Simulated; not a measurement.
# Ru3YB2, r2SCAN: a self-consistent calculation at fixed positions

Program: an electronic-structure code (development build), plane waves with its own PAW datasets. The cell is a known structure type with other elements put in, at an estimated volume. It was generated, and needn't be a real material.

## Input

Lengths are in Å, energies in eV and positions fractional. Keys for the starting density, mixing and convergence are left out.

```yaml
crystal:
  lattice:
    - [2.618839, 4.535958, 0.0]
    - [-2.618839, 4.535958, 0.0]
    - [0.0, 0.0, 3.147169]
  atoms:
    - { symbol: Ru, position: [0.5, 0.5, 0.5] }
    - { symbol: Ru, position: [0.5, 0.0, 0.5] }
    - { symbol: Ru, position: [0.0, 0.5, 0.5] }
    - { symbol: "Y", position: [0.0, 0.0, 0.0] }
    - { symbol: B, position: [0.3333, 0.3334, 0.0] }
    - { symbol: B, position: [0.6666, 0.6667, 0.0] }
kpoints:
  mp_grid: { grid: [4, 4, 6], shift: [0.0, 0.0, 0.5] }
magnetization:
  spin_polarized: false
scf:
  occupations: { method: fermi_dirac }
  lower_state_search: "off"
hamiltonian:
  pseudopotentials: { kind: paw }
  xc: r2scan
basis:
  ecutwfc: 500
```

## Result

- Free energy: -21847.5750 eV per cell, -3641.2625 eV per atom (its zero depends on the PAW datasets)
- Energy extrapolated to zero smearing: -21847.5138 eV per cell
- Valence electrons: 65
- k-points at the start of the run: 21
- Spin: not polarised

Electrons near each atom are the smooth valence density's integral over a sphere (radii in Å: Ru 1.40, Y 1.40, B 1.15). The spheres may overlap, only waves up to 11 Å⁻¹ are summed, and the values aren't ionic charges.

| Atom | Electrons |
|---|---|
| Ru 1 | 15.72 |
| Ru 2 | 15.72 |
| Ru 3 | 15.72 |
| Y 4 | 9.02 |
| B 5 | 3.22 |
| B 6 | 3.22 |

Long-wave Fourier components of the smooth valence density, as its integral over the cell times exp(-iG·r), in electrons:

| h k l | d, Å | Re | Im |
|---|---|---|---|
| 0 1 0 | 4.536 | -7.17 | 0.00 |
| 1 0 0 | 4.536 | -7.17 | 0.00 |
| 1 1 0 | 4.536 | -7.17 | 0.00 |
| 0 0 1 | 3.147 | -21.7 | 0.00 |
| 1 -1 0 | 2.619 | -2.04 | 0.00 |
| 1 2 0 | 2.619 | -2.04 | 0.00 |
| 2 1 0 | 2.619 | -2.04 | 0.00 |
| 0 1 1 | 2.586 | 11.6 | 0.00 |
| 0 1 -1 | 2.586 | 11.6 | 0.00 |
| 1 0 1 | 2.586 | 11.6 | 0.00 |
| 1 0 -1 | 2.586 | 11.6 | 0.00 |
| 1 1 1 | 2.586 | 11.6 | 0.00 |
| 1 1 -1 | 2.586 | 11.6 | 0.00 |
| 0 2 0 | 2.268 | 23.7 | 0.00 |

This state isn't known to be the ground state.
